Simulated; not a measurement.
# LaRbO2, a composed functional: a self-consistent calculation at fixed positions

Program: an electronic-structure code (development build), plane waves with its own PAW datasets. The cell is a known structure type with other elements put in, at an estimated volume, with no exact symmetry. It was generated, and needn't be a real material.

## Input

Lengths are in Å, energies in eV and positions fractional. Keys for the starting density, mixing and convergence are left out.

```yaml
crystal:
  lattice:
    - [3.60843805, -0.01457734, -0.00668392]
    - [-1.81684337, 3.1841558, 0.04054993]
    - [-0.00328767, -2.04268111, 6.51881949]
  atoms:
    - { symbol: La, position: [0.458702, 0.979271, 0.498645] }
    - { symbol: Rb, position: [0.009582, 0.002288, 0.987015] }
    - { symbol: O, position: [0.220574, 0.445865, 0.6567] }
    - { symbol: O, position: [0.810541, 0.528109, 0.33939] }
kpoints:
  mp_grid: { grid: [6, 6, 3], shift: [0.0, 0.0, 0.0] }
magnetization:
  spin_polarized: false
scf:
  occupations: { method: gaussian, width: 0.0401 }
  lower_state_search: "off"
hamiltonian:
  pseudopotentials: { kind: paw }
  xc: { exchange: pbe, correlation: pbe }
basis:
  ecutwfc: 420
```

## Result

- Free energy: -10656.9426 eV per cell, -2664.2357 eV per atom (its zero depends on the PAW datasets)
- Energy extrapolated to zero smearing: -10656.9426 eV per cell
- Valence electrons: 32
- k-points at the start of the run: 56
- Spin: not polarised

Electrons near each atom are the smooth valence density's integral over a sphere (radii in Å: La 1.40, Rb 1.40, O 0.95). The spheres may overlap, only waves up to 11 Å⁻¹ are summed, and the values aren't ionic charges.

| Atom | Electrons |
|---|---|
| La 1 | 8.58 |
| Rb 2 | 7.49 |
| O 3 | 5.70 |
| O 4 | 5.71 |

Long-wave Fourier components of the smooth valence density, as the integral over the cell of the density times exp(-iG·r), in electrons:

| h k l | d, Å | Re | Im |
|---|---|---|---|
| 0 0 1 | 6.542 | -7.71 | 0.45 |
| 0 0 2 | 3.271 | 5.19 | 0.71 |
| 0 1 -1 | 3.124 | 2.96 | -0.74 |
| 1 -1 0 | 3.116 | -0.18 | -0.72 |
| 1 0 0 | 3.092 | 2.78 | -1.62 |
| 0 1 0 | 3.043 | -0.54 | -0.25 |
| 1 -1 1 | 2.985 | 0.69 | 1.97 |
| 1 0 -1 | 2.972 | -0.70 | 1.39 |
| 1 -1 -1 | 2.667 | 13.9 | -1.43 |
| 1 0 1 | 2.647 | 12.2 | 0.45 |
| 0 1 -2 | 2.639 | 12.0 | 0.06 |
| 0 1 1 | 2.498 | 6.05 | 0.36 |
| 1 -1 2 | 2.439 | 7.27 | -1.14 |
| 1 0 -2 | 2.436 | 6.06 | -2.02 |

This state isn't known to be the ground state.
